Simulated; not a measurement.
# LiPt3, a composed functional: a self-consistent calculation at fixed positions

Program: an electronic-structure code (development build), plane waves with its own PAW datasets. The cell is a known structure type with other elements put in, at an estimated volume, with no exact symmetry. It was generated, and needn't be a real material.

## Input

Lengths are in Å, energies in eV and positions fractional. Keys for the starting density, mixing and convergence are left out.

```yaml
crystal:
  lattice:
    - [3.71735429, -2.005e-05, -4.01e-06]
    - [-2.005e-05, 3.71825136, 0.00011928]
    - [-4.01e-06, 0.00011426, 3.56434934]
  atoms:
    - { symbol: Li, position: [0.99598, 0.970034, 0.063822] }
    - { symbol: Pt, position: [0.539048, 0.582993, 0.983258] }
    - { symbol: Pt, position: [0.019646, 0.421997, 0.493624] }
    - { symbol: Pt, position: [0.43907, 0.022968, 0.4482] }
kpoints:
  mp_grid: { grid: [5, 5, 5], shift: [0.5, 0.5, 0.5] }
magnetization:
  spin_polarized: false
scf:
  occupations: { method: fermi_dirac }
  lower_state_search: "off"
hamiltonian:
  pseudopotentials: { kind: paw }
  xc: { exchange: b88, correlation: lda }
basis:
  ecutwfc: 420
```

## Result

- Free energy: -38168.1939 eV per cell, -9542.0485 eV per atom (its zero depends on the PAW datasets)
- Energy extrapolated to zero smearing: -38168.1489 eV per cell
- Valence electrons: 57
- k-points at the start of the run: 63
- Spin: not polarised

Electrons near each atom are the smooth valence density's integral over a sphere (radii in Å: Li 1.40, Pt 1.40). The spheres may overlap, only waves up to 11 Å⁻¹ are summed, and the values aren't ionic charges.

| Atom | Electrons |
|---|---|
| Li 1 | 4.46 |
| Pt 2 | 17.57 |
| Pt 3 | 17.76 |
| Pt 4 | 17.90 |

Long-wave Fourier components of the smooth valence density, as its integral over the cell times exp(-iG·r), in electrons:

| h k l | d, Å | Re | Im |
|---|---|---|---|
| 0 1 0 | 3.718 | -7.62 | -1.07 |
| 1 0 0 | 3.717 | -9.42 | -3.19 |
| 0 0 1 | 3.564 | -9.87 | -4.03 |
| 1 -1 0 | 2.629 | -5.15 | 3.01 |
| 1 1 0 | 2.629 | -9.56 | -11.9 |
| 0 1 1 | 2.573 | -7.94 | 6.41 |
| 0 1 -1 | 2.573 | -6.00 | 14.7 |
| 1 0 -1 | 2.573 | -7.03 | 5.99 |
| 1 0 1 | 2.573 | -9.80 | 7.45 |
| 1 -1 -1 | 2.116 | 21.0 | -1.31 |
| 1 1 1 | 2.116 | 19.4 | 1.92 |
| 1 -1 1 | 2.116 | 18.4 | 3.27 |
| 1 1 -1 | 2.116 | 19.4 | -2.84 |
| 0 2 0 | 1.859 | 12.6 | -1.26 |

This state isn't known to be the ground state.
